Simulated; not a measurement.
# Ba3In2Bi2O5, r2SCAN: a self-consistent calculation at fixed positions

Program: an electronic-structure code (development build), plane waves with its own PAW datasets. The cell is a known structure type with other elements put in, at an estimated volume. It was generated, and needn't be a real material.

## Input

Lengths are in Å, energies in eV and positions fractional. Keys for the starting density, mixing and convergence are left out.

```yaml
crystal:
  lattice:
    - [0.0, 4.321404, 0.0]
    - [4.321404, 0.0, 0.0]
    - [2.160702, 2.160702, -13.130585]
  atoms:
    - { symbol: Ba, position: [0.5, 0.5, 0.0] }
    - { symbol: Ba, position: [0.3448, 0.3448, 0.3104] }
    - { symbol: Ba, position: [0.6552, 0.6552, 0.6896] }
    - { symbol: In, position: [0.0794, 0.0794, 0.8412] }
    - { symbol: In, position: [0.9206, 0.9206, 0.1588] }
    - { symbol: Bi, position: [0.2048, 0.2048, 0.5904] }
    - { symbol: Bi, position: [0.7952, 0.7952, 0.4096] }
    - { symbol: O, position: [0.5896, 0.0896, 0.8208] }
    - { symbol: O, position: [0.0896, 0.5896, 0.8208] }
    - { symbol: O, position: [0.4104, 0.9104, 0.1792] }
    - { symbol: O, position: [0.9104, 0.4104, 0.1792] }
    - { symbol: O, position: [0.0, 0.0, 0.0] }
kpoints:
  mp_grid: { grid: [4, 4, 2], shift: [0.0, 0.0, 0.5] }
magnetization:
  spin_polarized: false
scf:
  occupations: { method: fermi_dirac, width: 0.0367 }
  lower_state_search: "off"
hamiltonian:
  pseudopotentials: { kind: paw }
  xc: r2scan
basis:
  ecutwfc: 500
```

## Result

- Free energy: -56788.9501 eV per cell, -4732.4125 eV per atom (its zero depends on the PAW datasets)
- Energy extrapolated to zero smearing: -56788.9322 eV per cell
- Valence electrons: 116
- k-points at the start of the run: 10
- Spin: not polarised

Electrons near each atom are the smooth valence density's integral over a sphere (radii in Å: Ba 1.40, In 1.40, Bi 1.40, O 0.95). The spheres may overlap, only waves up to 11 Å⁻¹ are summed, and the values aren't ionic charges.

| Atom | Electrons |
|---|---|
| Ba 1 | 7.29 |
| Ba 2 | 7.46 |
| Ba 3 | 7.46 |
| In 4 | 11.59 |
| In 5 | 11.59 |
| Bi 6 | 12.91 |
| Bi 7 | 12.91 |
| O 8 | 5.65 |
| O 9 | 5.65 |
| O 10 | 5.65 |
| O 11 | 5.65 |
| O 12 | 5.69 |

Long-wave Fourier components of the smooth valence density, as its integral over the cell times exp(-iG·r), in electrons:

| h k l | d, Å | Re | Im |
|---|---|---|---|
| 0 0 1 | 13.131 | 7.83 | 0.00 |
| 0 0 2 | 6.565 | -10.7 | 0.00 |
| 0 0 3 | 4.377 | -15.8 | 0.00 |
| 0 1 0 | 4.264 | 16.1 | 0.00 |
| 0 1 1 | 4.264 | 16.1 | 0.00 |
| 1 0 0 | 4.264 | 16.1 | 0.00 |
| 1 0 1 | 4.264 | 16.1 | 0.00 |
| 0 1 2 | 3.875 | -3.58 | 0.00 |
| 0 1 -1 | 3.875 | -3.58 | 0.00 |
| 1 0 2 | 3.875 | -3.58 | 0.00 |
| 1 0 -1 | 3.875 | -3.58 | 0.00 |
| 0 1 3 | 3.337 | 3.89 | 0.00 |
| 0 1 -2 | 3.337 | 3.89 | 0.00 |
| 1 0 3 | 3.337 | 3.89 | 0.00 |

This state isn't known to be the ground state.
